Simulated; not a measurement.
# ZrSe2, a composed functional: a self-consistent calculation at fixed positions

Program: an electronic-structure code (development build), plane waves with its own PAW datasets. The cell is strained, with displaced atoms. It was generated, and needn't be a real material.

## Input

Lengths are in Å, energies in eV and positions fractional. Keys for the starting density, mixing and convergence are left out.

```yaml
crystal:
  lattice:
    - [1.949179, 3.310234, -0.079448]
    - [-1.950097, 3.310764, -0.023894]
    - [-0.09057, -0.097273, 6.19372]
  atoms:
    - { symbol: Zr, position: [0.962498, 0.985115, 0.987091] }
    - { symbol: Se, position: [0.395657, 0.296242, 0.285262] }
    - { symbol: Se, position: [0.736582, 0.59663, 0.712049] }
kpoints:
  mp_grid: { grid: [5, 5, 3], shift: [0.5, 0.5, 0.0] }
magnetization:
  spin_polarized: false
scf:
  occupations: { method: fermi_dirac }
  lower_state_search: "off"
hamiltonian:
  pseudopotentials: { kind: paw }
  xc:
    exchange: { pbe: { weight: 1.0, kappa: 0.814, mu: 0.2508 } }
    correlation: pbe
basis:
  ecutwfc: 420
```

## Result

- Free energy: -15177.1968 eV per cell, -5059.0656 eV per atom (its zero depends on the PAW datasets)
- Energy extrapolated to zero smearing: -15177.1957 eV per cell
- Valence electrons: 44
- k-points at the start of the run: 38
- Spin: not polarised

Electrons near each atom are the smooth valence density's integral over a sphere (radii in Å: Zr 1.40, Se 1.40). The spheres may overlap, only waves up to 11 Å⁻¹ are summed, and the values aren't ionic charges.

| Atom | Electrons |
|---|---|
| Zr 1 | 9.82 |
| Se 2 | 14.92 |
| Se 3 | 15.01 |

Long-wave Fourier components of the smooth valence density, as its integral over the cell times exp(-iG·r), in electrons:

| h k l | d, Å | Re | Im |
|---|---|---|---|
| 0 0 1 | 6.189 | 3.12 | 0.70 |
| 0 1 0 | 3.360 | -6.38 | -3.92 |
| 1 0 0 | 3.357 | -3.82 | 6.09 |
| 1 1 0 | 3.309 | -3.80 | 2.89 |
| 0 0 2 | 3.095 | -14.0 | 0.64 |
| 1 0 -1 | 3.003 | 24.9 | -7.74 |
| 0 1 1 | 2.964 | -7.74 | -3.84 |
| 1 1 -1 | 2.957 | -11.3 | 2.92 |
| 0 1 -1 | 2.942 | 24.4 | 6.46 |
| 1 0 1 | 2.902 | -9.31 | 8.13 |
| 1 1 1 | 2.881 | 25.7 | 0.74 |
| 1 0 -2 | 2.323 | 4.89 | -0.19 |
| 1 1 -2 | 2.296 | 17.8 | -0.61 |
| 0 1 2 | 2.287 | 18.5 | 6.36 |

This state isn't known to be the ground state.
